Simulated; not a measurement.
# Cl2N2Ti2, a composed functional: a self-consistent calculation at fixed positions

Program: an electronic-structure code (development build), plane waves with its own PAW datasets. The cell matches entry 1537490 of the Crystallography Open Database, at 1.005 times its volume per atom.

## Input

Lengths are in Å, energies in eV and positions fractional. Keys for the starting density, mixing and convergence are left out.

```yaml
crystal:
  lattice:
    - [3.943631, 0.0, 0.0]
    - [0.0, 3.263487, 0.0]
    - [0.0, 0.0, 7.816142]
  atoms:
    - { symbol: Cl, position: [0.0, 0.0, 0.33] }
    - { symbol: Cl, position: [0.5, 0.5, 0.67] }
    - { symbol: "N", position: [0.0, 0.0, 0.95] }
    - { symbol: "N", position: [0.5, 0.5, 0.05] }
    - { symbol: Ti, position: [0.0, 0.5, 0.1] }
    - { symbol: Ti, position: [0.5, 0.0, 0.9] }
kpoints:
  mp_grid: { grid: [5, 6, 3], shift: [0.0, 0.0, 0.5] }
magnetization:
  spin_polarized: false
scf:
  occupations: { method: fermi_dirac }
  lower_state_search: "off"
hamiltonian:
  pseudopotentials: { kind: paw }
  xc:
    exchange: { pbe: { weight: 1.0, kappa: 1.094, mu: 0.2653 } }
    correlation: lda
basis:
  ecutwfc: 420
```

## Result

- Free energy: -8095.6839 eV per cell, -1349.2806 eV per atom (its zero depends on the PAW datasets)
- Energy extrapolated to zero smearing: -8095.6831 eV per cell
- Valence electrons: 48
- k-points at the start of the run: 24
- Spin: not polarised

Electrons near each atom are the smooth valence density's integral over a sphere (radii in Å: Cl 1.28, N 1.02, Ti 1.40). The spheres may overlap, only waves up to 11 Å⁻¹ are summed, and the values aren't ionic charges.

| Atom | Electrons |
|---|---|
| Cl 1 | 6.30 |
| Cl 2 | 6.30 |
| N 3 | 5.07 |
| N 4 | 5.07 |
| Ti 5 | 11.55 |
| Ti 6 | 11.55 |

Long-wave Fourier components of the smooth valence density, as its integral over the cell times exp(-iG·r), in electrons:

| h k l | d, Å | Re | Im |
|---|---|---|---|
| 0 0 1 | 7.816 | 20.5 | 0.00 |
| 0 0 2 | 3.908 | 6.94 | 0.00 |
| 1 0 1 | 3.521 | 0.00 | -14.5 |
| 1 0 -1 | 3.521 | 0.00 | 14.5 |
| 0 1 1 | 3.011 | 0.00 | 4.33 |
| 0 1 -1 | 3.011 | 0.00 | -4.33 |
| 1 0 2 | 2.776 | 0.00 | -3.84 |
| 1 0 -2 | 2.776 | 0.00 | 3.84 |
| 0 0 3 | 2.605 | 5.43 | 0.00 |
| 1 1 0 | 2.514 | -1.15 | 0.00 |
| 1 -1 0 | 2.514 | -1.15 | 0.00 |
| 0 1 2 | 2.505 | 0.00 | 19.7 |
| 0 1 -2 | 2.505 | 0.00 | -19.7 |
| 1 1 1 | 2.393 | -6.44 | 0.00 |

This state isn't known to be the ground state.
